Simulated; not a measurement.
# Rb4Mn2Na2O8, a composed functional: a self-consistent calculation at fixed positions

Program: an electronic-structure code (development build), plane waves with its own PAW datasets. The cell is strained, with displaced atoms. It was generated, and needn't be a real material.

## Input

Lengths are in Å, energies in eV and positions fractional. Keys for the starting density, mixing and convergence are left out.

```yaml
crystal:
  lattice:
    - [6.056369, -0.005739, -0.001484]
    - [-0.005811, 6.139475, 0.011829]
    - [-0.31771, 0.016008, 8.168286]
  atoms:
    - { symbol: Rb, position: [0.287723, 0.249394, 0.503737] }
    - { symbol: Rb, position: [0.70548, 0.739772, 0.495921] }
    - { symbol: Rb, position: [0.859375, 0.248649, 0.825113] }
    - { symbol: Rb, position: [0.150944, 0.750663, 0.186469] }
    - { symbol: Mn, position: [0.784997, 0.250126, 0.253734] }
    - { symbol: Mn, position: [0.219803, 0.745553, 0.742931] }
    - { symbol: Na, position: [0.371539, 0.255085, 0.027604] }
    - { symbol: Na, position: [0.637576, 0.751645, 0.972478] }
    - { symbol: O, position: [0.796947, 0.245395, 0.467525] }
    - { symbol: O, position: [0.198683, 0.746433, 0.526774] }
    - { symbol: O, position: [0.054788, 0.25137, 0.181232] }
    - { symbol: O, position: [0.946449, 0.75609, 0.821379] }
    - { symbol: O, position: [0.643807, 0.024175, 0.179036] }
    - { symbol: O, position: [0.359268, 0.528414, 0.818633] }
    - { symbol: O, position: [0.366252, 0.983096, 0.820529] }
    - { symbol: O, position: [0.640507, 0.479143, 0.184933] }
kpoints:
  mp_grid: { grid: [3, 3, 3], shift: [0.5, 0.5, 0.5] }
magnetization:
  spin_polarized: false
scf:
  occupations: { method: fermi_dirac }
  lower_state_search: "off"
hamiltonian:
  pseudopotentials: { kind: paw }
  xc:
    exchange: { pbe: { weight: 1.0, kappa: 1.025, mu: 0.117 } }
    correlation: pbe
basis:
  ecutwfc: 420
```

## Result

- Free energy: -27978.6009 eV per cell, -1748.6626 eV per atom (its zero depends on the PAW datasets)
- Energy extrapolated to zero smearing: -27978.3424 eV per cell
- Valence electrons: 132
- k-points at the start of the run: 14
- Spin: not polarised

Electrons near each atom are the smooth valence density's integral over a sphere (radii in Å: Rb 1.40, Mn 1.40, Na 1.40, O 0.95). The spheres may overlap, only waves up to 11 Å⁻¹ are summed, and the values aren't ionic charges.

| Atom | Electrons |
|---|---|
| Rb 1 | 7.47 |
| Rb 2 | 7.47 |
| Rb 3 | 7.45 |
| Rb 4 | 7.46 |
| Mn 5 | 16.66 |
| Mn 6 | 16.45 |
| Na 7 | 8.37 |
| Na 8 | 8.38 |
| O 9 | 5.58 |
| O 10 | 5.57 |
| O 11 | 5.59 |
| O 12 | 5.57 |
| O 13 | 5.60 |
| O 14 | 5.64 |
| O 15 | 5.55 |
| O 16 | 5.60 |

Long-wave Fourier components of the smooth valence density, as its integral over the cell times exp(-iG·r), in electrons:

| h k l | d, Å | Re | Im |
|---|---|---|---|
| 0 0 1 | 8.168 | 9.86 | -0.55 |
| 0 1 0 | 6.139 | -0.60 | 0.02 |
| 1 0 0 | 6.052 | -0.72 | 0.10 |
| 1 0 -1 | 4.956 | -36.5 | 1.26 |
| 0 1 1 | 4.917 | -30.3 | -0.51 |
| 0 1 -1 | 4.899 | 31.5 | -0.71 |
| 1 0 1 | 4.774 | 19.1 | 0.48 |
| 1 -1 0 | 4.314 | -19.1 | 1.13 |
| 1 1 0 | 4.306 | 19.5 | 0.21 |
| 0 0 2 | 4.084 | -16.1 | 0.67 |
| 1 -1 -1 | 3.864 | 3.03 | 0.19 |
| 1 1 -1 | 3.849 | -2.23 | 1.25 |
| 1 1 1 | 3.770 | -13.0 | -0.11 |
| 1 -1 1 | 3.767 | 11.8 | 0.66 |

This state isn't known to be the ground state.
